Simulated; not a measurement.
# Pb2Pt4O8, r2SCAN: a self-consistent calculation at fixed positions

Program: an electronic-structure code (development build), plane waves with its own PAW datasets. The cell is a known structure type with other elements put in, at an estimated volume, with no exact symmetry. It was generated, and needn't be a real material.

## Input

Lengths are in Å, energies in eV and positions fractional. Keys for the starting density, mixing and convergence are left out.

```yaml
crystal:
  lattice:
    - [6.22424975, -0.11774936, -0.03850504]
    - [-3.00186747, 6.04040949, 0.20060507]
    - [-1.82103062, -1.41577296, 5.1415227]
  atoms:
    - { symbol: Pb, position: [0.737187, 0.865108, 0.115911] }
    - { symbol: Pb, position: [0.225439, 0.115784, 0.853884] }
    - { symbol: Pt, position: [0.003452, 0.484226, 0.522236] }
    - { symbol: Pt, position: [0.491331, 0.980955, 0.50084] }
    - { symbol: Pt, position: [0.010478, 0.516855, 0.991211] }
    - { symbol: Pt, position: [0.517513, 0.531195, 0.520951] }
    - { symbol: O, position: [0.588655, 0.284211, 0.325122] }
    - { symbol: O, position: [0.375358, 0.713019, 0.689183] }
    - { symbol: O, position: [0.31604, 0.445054, 0.119954] }
    - { symbol: O, position: [0.656318, 0.501268, 0.875366] }
    - { symbol: O, position: [0.185607, 0.862224, 0.192998] }
    - { symbol: O, position: [0.855735, 0.17692, 0.845446] }
    - { symbol: O, position: [0.139821, 0.278615, 0.484984] }
    - { symbol: O, position: [0.865815, 0.701162, 0.532851] }
kpoints:
  mp_grid: { grid: [4, 3, 4], shift: [0.0, 0.0, 0.0] }
magnetization:
  spin_polarized: false
scf:
  occupations: { method: fermi_dirac }
  lower_state_search: "off"
hamiltonian:
  pseudopotentials: { kind: paw }
  xc: r2scan
basis:
  ecutwfc: 500
```

## Result

- Free energy: -78525.1863 eV per cell, -5608.9419 eV per atom (its zero depends on the PAW datasets)
- Energy extrapolated to zero smearing: -78525.0919 eV per cell
- Valence electrons: 148
- k-points at the start of the run: 26
- Spin: not polarised

Electrons near each atom are the smooth valence density's integral over a sphere (radii in Å: Pb 1.40, Pt 1.40, O 0.95). The spheres may overlap, only waves up to 11 Å⁻¹ are summed, and the values aren't ionic charges.

| Atom | Electrons |
|---|---|
| Pb 1 | 11.77 |
| Pb 2 | 11.82 |
| Pt 3 | 17.34 |
| Pt 4 | 17.08 |
| Pt 5 | 17.08 |
| Pt 6 | 17.32 |
| O 7 | 5.54 |
| O 8 | 5.70 |
| O 9 | 5.63 |
| O 10 | 5.68 |
| O 11 | 5.67 |
| O 12 | 5.61 |
| O 13 | 5.67 |
| O 14 | 5.73 |

Long-wave Fourier components of the smooth valence density, as the integral over the cell of the density times exp(-iG·r), in electrons:

| h k l | d, Å | Re | Im |
|---|---|---|---|
| 0 1 0 | 5.806 | -24.2 | 3.04 |
| 1 -1 0 | 5.420 | -10.2 | 2.85 |
| 0 0 1 | 5.172 | -17.1 | 6.58 |
| 1 0 0 | 5.075 | -0.10 | -2.68 |
| 1 0 -1 | 4.653 | 19.0 | -3.15 |
| 0 1 -1 | 4.433 | 1.79 | 2.95 |
| 1 -1 -1 | 4.168 | 8.42 | -0.70 |
| 0 1 1 | 3.467 | 10.7 | -6.00 |
| 1 -1 1 | 3.424 | 6.04 | -1.26 |
| 1 -2 0 | 3.360 | 0.96 | 0.82 |
| 1 1 -1 | 3.259 | -14.3 | 5.73 |
| 1 1 0 | 3.117 | -22.4 | -7.17 |
| 1 0 1 | 3.068 | 20.9 | 3.33 |
| 2 -1 -1 | 3.021 | -25.7 | -0.42 |

This state isn't known to be the ground state.
